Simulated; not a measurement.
# O2NaTl, PBE: a self-consistent calculation at fixed positions

Program: an electronic-structure code (development build), plane waves with its own PAW datasets. The cell is a slab in vacuum. It was generated, and needn't be a real material.

## Input

Lengths are in Å, energies in eV and positions fractional. Keys for the starting density, mixing and convergence are left out.

```yaml
crystal:
  lattice:
    - [6.125987, 0.0, 0.0]
    - [-0.927437, 3.314713, 0.0]
    - [0.0, 0.0, 16.48998522]
  atoms:
    - { symbol: O, position: [0.684632, 0.572057, 0.56953407] }
    - { symbol: O, position: [0.235302, 0.951844, 0.46873169] }
    - { symbol: Na, position: [0.528344, 0.600879, 0.43046593] }
    - { symbol: Tl, position: [0.87622, 0.158504, 0.52096349] }
kpoints:
  mp_grid: { grid: [3, 5, 1], shift: [0.0, 0.0, 0.0] }
magnetization:
  spin_polarized: false
scf:
  occupations: { method: fermi_dirac }
hamiltonian:
  pseudopotentials: { kind: paw }
  xc: pbe
basis:
  ecutwfc: 420
efield:
  axis: 3
  dipole_correction: true
```

## Result

- Free energy: -14060.7375 eV per cell, -3515.1844 eV per atom (its zero depends on the PAW datasets)
- Energy extrapolated to zero smearing: -14060.7029 eV per cell
- Valence electrons: 34
- k-points at the start of the run: 8
- Spin: not polarised

Electrons near each atom are the smooth valence density's integral over a sphere (radii in Å: O 0.95, Na 1.40, Tl 1.40). The spheres may overlap, only waves up to 11 Å⁻¹ are summed, and the values aren't ionic charges.

| Atom | Electrons |
|---|---|
| O 1 | 5.43 |
| O 2 | 5.32 |
| Na 3 | 8.25 |
| Tl 4 | 11.18 |

Long-wave Fourier components of the smooth valence density, as its integral over the cell times exp(-iG·r), in electrons:

| h k l | d, Å | Re | Im |
|---|---|---|---|
| 0 0 1 | 16.490 | -31.8 | -0.62 |
| 0 0 2 | 8.245 | 26.0 | 1.15 |
| 1 0 0 | 5.899 | -2.03 | 8.16 |
| 1 0 1 | 5.555 | -2.51 | -4.42 |
| 1 0 -1 | 5.555 | 5.00 | -10.5 |
| 0 0 3 | 5.497 | -17.9 | -1.48 |
| 1 0 2 | 4.798 | 7.66 | 0.05 |
| 1 0 -2 | 4.798 | -5.91 | 11.1 |
| 0 0 4 | 4.122 | 9.34 | 1.52 |
| 1 0 3 | 4.022 | -12.4 | 3.97 |
| 1 0 -3 | 4.022 | 4.88 | -10.0 |
| 1 0 4 | 3.379 | 15.7 | -6.78 |
| 1 0 -4 | 3.379 | -2.57 | 7.72 |
| 0 1 0 | 3.315 | -1.20 | 1.30 |

This state isn't known to be the ground state.
